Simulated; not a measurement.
# S4Sb4I4, PBE: a self-consistent calculation at fixed positions

Program: an electronic-structure code (development build), plane waves with its own PAW datasets. The cell is strained, with displaced atoms. It was generated, and needn't be a real material.

## Input

Lengths are in Å, energies in eV and positions fractional. Keys for the starting density, mixing and convergence are left out.

```yaml
crystal:
  lattice:
    - [8.559171, 0.001136, -0.00043]
    - [0.001351, 10.182161, 8.0e-06]
    - [-0.000211, 3.0e-06, 4.19294]
  atoms:
    - { symbol: S, position: [0.834742, 0.060895, 0.21645] }
    - { symbol: S, position: [0.169254, 0.940227, 0.73414] }
    - { symbol: S, position: [0.344821, 0.431295, 0.251231] }
    - { symbol: S, position: [0.658269, 0.568263, 0.772304] }
    - { symbol: Sb, position: [0.133658, 0.118799, 0.236924] }
    - { symbol: Sb, position: [0.878764, 0.867337, 0.7445] }
    - { symbol: Sb, position: [0.625149, 0.373777, 0.219108] }
    - { symbol: Sb, position: [0.378305, 0.618204, 0.74908] }
    - { symbol: I, position: [0.514259, 0.825143, 0.231313] }
    - { symbol: I, position: [0.496723, 0.17117, 0.775326] }
    - { symbol: I, position: [0.010788, 0.679688, 0.27639] }
    - { symbol: I, position: [0.99082, 0.332142, 0.771231] }
kpoints:
  mp_grid: { grid: [2, 2, 4], shift: [0.5, 0.5, 0.5] }
magnetization:
  spin_polarized: false
scf:
  occupations: { method: fermi_dirac }
  lower_state_search: "off"
hamiltonian:
  pseudopotentials: { kind: paw }
  xc: pbe
basis:
  ecutwfc: 420
```

## Result

- Free energy: -59600.7548 eV per cell, -4966.7296 eV per atom (its zero depends on the PAW datasets)
- Energy extrapolated to zero smearing: -59600.7547 eV per cell
- Valence electrons: 152
- k-points at the start of the run: 8
- Spin: not polarised

Electrons near each atom are the smooth valence density's integral over a sphere (radii in Å: S 1.32, Sb 1.40, I 1.40). The spheres may overlap, only waves up to 11 Å⁻¹ are summed, and the values aren't ionic charges.

| Atom | Electrons |
|---|---|
| S 1 | 5.13 |
| S 2 | 5.18 |
| S 3 | 5.21 |
| S 4 | 5.23 |
| Sb 5 | 12.78 |
| Sb 6 | 12.80 |
| Sb 7 | 12.85 |
| Sb 8 | 12.84 |
| I 9 | 15.05 |
| I 10 | 15.05 |
| I 11 | 15.07 |
| I 12 | 15.04 |

Long-wave Fourier components of the smooth valence density, as its integral over the cell times exp(-iG·r), in electrons:

| h k l | d, Å | Re | Im |
|---|---|---|---|
| 0 1 0 | 10.182 | -0.08 | 1.00 |
| 1 0 0 | 8.559 | -1.09 | 0.41 |
| 1 1 0 | 6.553 | 7.41 | 1.05 |
| 1 -1 0 | 6.551 | 8.66 | -2.11 |
| 0 2 0 | 5.091 | -18.7 | 0.86 |
| 1 2 0 | 4.376 | -24.9 | -0.39 |
| 1 -2 0 | 4.375 | 23.0 | -4.65 |
| 2 0 0 | 4.280 | 43.6 | -1.78 |
| 0 0 1 | 4.193 | 6.60 | 0.25 |
| 2 1 0 | 3.946 | -20.8 | 0.06 |
| 2 -1 0 | 3.945 | 17.6 | -3.35 |
| 0 1 1 | 3.877 | 8.46 | -7.80 |
| 0 1 -1 | 3.877 | -7.28 | -4.52 |
| 1 0 -1 | 3.766 | -4.35 | 1.80 |

This state isn't known to be the ground state.
